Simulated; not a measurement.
# Cl3Zr3Ge3, RPBE: a self-consistent calculation at fixed positions

Program: an electronic-structure code (development build), plane waves with its own PAW datasets. The cell is a known structure type with other elements put in, at an estimated volume. It was generated, and needn't be a real material.

## Input

Lengths are in Å, energies in eV and positions fractional. Keys for the starting density, mixing and convergence are left out.

```yaml
crystal:
  lattice:
    - [7.064493, 0.0, 0.0]
    - [-3.532246, 6.118034, 0.0]
    - [0.0, 0.0, 3.922198]
  atoms:
    - { symbol: Cl, position: [0.582, 0.0, 0.5] }
    - { symbol: Cl, position: [0.418, 0.418, 0.5] }
    - { symbol: Cl, position: [0.0, 0.582, 0.5] }
    - { symbol: Zr, position: [0.252, 0.0, 0.0] }
    - { symbol: Zr, position: [0.748, 0.748, 0.0] }
    - { symbol: Zr, position: [0.0, 0.252, 0.0] }
    - { symbol: Ge, position: [0.3333, 0.6667, 0.0] }
    - { symbol: Ge, position: [0.6667, 0.3333, 0.0] }
    - { symbol: Ge, position: [0.0, 0.0, 0.5] }
kpoints:
  mp_grid: { grid: [3, 3, 5], shift: [0.0, 0.0, 0.0] }
magnetization:
  spin_polarized: false
scf:
  occupations: { method: fermi_dirac, width: 0.0194 }
  lower_state_search: "off"
hamiltonian:
  pseudopotentials: { kind: paw }
  xc: rpbe
basis:
  ecutwfc: 420
```

## Result

- Free energy: -28723.4152 eV per cell, -3191.4906 eV per atom (its zero depends on the PAW datasets)
- Energy extrapolated to zero smearing: -28723.4145 eV per cell
- Valence electrons: 99
- k-points at the start of the run: 12
- Spin: not polarised

Electrons near each atom are the smooth valence density's integral over a sphere (radii in Å: Cl 1.28, Zr 1.40, Ge 1.40). The spheres may overlap, only waves up to 11 Å⁻¹ are summed, and the values aren't ionic charges.

| Atom | Electrons |
|---|---|
| Cl 1 | 6.21 |
| Cl 2 | 6.21 |
| Cl 3 | 6.21 |
| Zr 4 | 10.18 |
| Zr 5 | 10.18 |
| Zr 6 | 10.18 |
| Ge 7 | 13.02 |
| Ge 8 | 13.02 |
| Ge 9 | 13.59 |

Long-wave Fourier components of the smooth valence density, as its integral over the cell times exp(-iG·r), in electrons:

| h k l | d, Å | Re | Im |
|---|---|---|---|
| 1 0 0 | 6.118 | 5.40 | 0.00 |
| 0 1 0 | 6.118 | 5.40 | 0.00 |
| 1 -1 0 | 6.118 | 5.38 | 0.00 |
| 0 0 1 | 3.922 | 20.4 | 0.00 |
| 1 1 0 | 3.532 | 19.4 | -6.44 |
| 1 -2 0 | 3.532 | 19.4 | -6.44 |
| 2 -1 0 | 3.532 | 19.4 | 6.44 |
| 1 0 1 | 3.302 | -11.2 | 0.00 |
| 1 0 -1 | 3.302 | -11.2 | 0.00 |
| 0 1 1 | 3.302 | -11.2 | 0.00 |
| 0 1 -1 | 3.302 | -11.2 | 0.00 |
| 1 -1 1 | 3.302 | -11.2 | 0.00 |
| 1 -1 -1 | 3.302 | -11.2 | 0.00 |
| 2 0 0 | 3.059 | 1.50 | 0.00 |

This state isn't known to be the ground state.
